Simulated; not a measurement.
# Tl3Y3Mg3, a composed functional: a self-consistent calculation at fixed positions

Program: an electronic-structure code (development build), plane waves with its own PAW datasets. The cell is disordered. It was generated, and needn't be a real material.

## Input

Lengths are in Å, energies in eV and positions fractional. Keys for the starting density, mixing and convergence are left out.

```yaml
crystal:
  lattice:
    - [5.83367, 1.071307, -0.594405]
    - [-0.655343, 6.379538, 0.686534]
    - [-0.735347, 0.803422, 6.734928]
  atoms:
    - { symbol: Tl, position: [0.261225, 0.618722, 0.45668] }
    - { symbol: Tl, position: [0.763342, 0.509074, 0.300459] }
    - { symbol: "Y", position: [0.61893, 0.152503, 0.64131] }
    - { symbol: "Y", position: [0.550256, 0.99233, 0.189846] }
    - { symbol: "Y", position: [0.001122, 0.249427, 0.041818] }
    - { symbol: Tl, position: [0.823025, 0.68335, 0.655241] }
    - { symbol: Mg, position: [0.421512, 0.449466, 0.888727] }
    - { symbol: Mg, position: [0.108033, 0.055968, 0.553677] }
    - { symbol: Mg, position: [0.024776, 0.763918, 0.038285] }
kpoints:
  mp_grid: { grid: [3, 3, 3], shift: [0.5, 0.5, 0.5] }
magnetization:
  spin_polarized: false
scf:
  occupations: { method: fermi_dirac }
  lower_state_search: "off"
hamiltonian:
  pseudopotentials: { kind: paw }
  xc: { exchange: { slater: 0.9, rpbe: 0.1 }, correlation: lda }
basis:
  ecutwfc: 420
```

## Result

- Free energy: -50560.7664 eV per cell, -5617.8629 eV per atom (its zero depends on the PAW datasets)
- Energy extrapolated to zero smearing: -50560.6367 eV per cell
- Valence electrons: 102
- k-points at the start of the run: 14
- Spin: not polarised

Electrons near each atom are the smooth valence density's integral over a sphere (radii in Å: Tl 1.40, Y 1.40, Mg 1.40). The spheres may overlap, only waves up to 11 Å⁻¹ are summed, and the values aren't ionic charges.

| Atom | Electrons |
|---|---|
| Tl 1 | 11.37 |
| Tl 2 | 11.45 |
| Y 3 | 8.89 |
| Y 4 | 8.83 |
| Y 5 | 8.89 |
| Tl 6 | 11.44 |
| Mg 7 | 8.92 |
| Mg 8 | 8.86 |
| Mg 9 | 8.97 |

Long-wave Fourier components of the smooth valence density, as the integral over the cell of the density times exp(-iG·r), in electrons:

| h k l | d, Å | Re | Im |
|---|---|---|---|
| 0 0 1 | 6.495 | -6.95 | -1.45 |
| 0 1 0 | 6.231 | -8.86 | 5.41 |
| 1 0 0 | 5.822 | 6.88 | 7.13 |
| 0 1 1 | 5.190 | 2.64 | -5.10 |
| 1 0 -1 | 4.857 | 1.23 | 0.74 |
| 1 1 0 | 4.522 | 1.74 | 6.41 |
| 1 -1 0 | 4.029 | 1.63 | -10.1 |
| 0 1 -1 | 4.023 | -3.64 | -6.62 |
| 1 -1 -1 | 4.011 | 0.24 | -10.8 |
| 1 0 1 | 3.952 | 3.53 | -1.40 |
| 1 1 1 | 3.750 | -13.0 | 8.34 |
| 1 1 -1 | 3.673 | 9.77 | 1.99 |
| 0 0 2 | 3.248 | 10.8 | -11.6 |
| 0 1 2 | 3.229 | 3.01 | -21.5 |

This state isn't known to be the ground state.
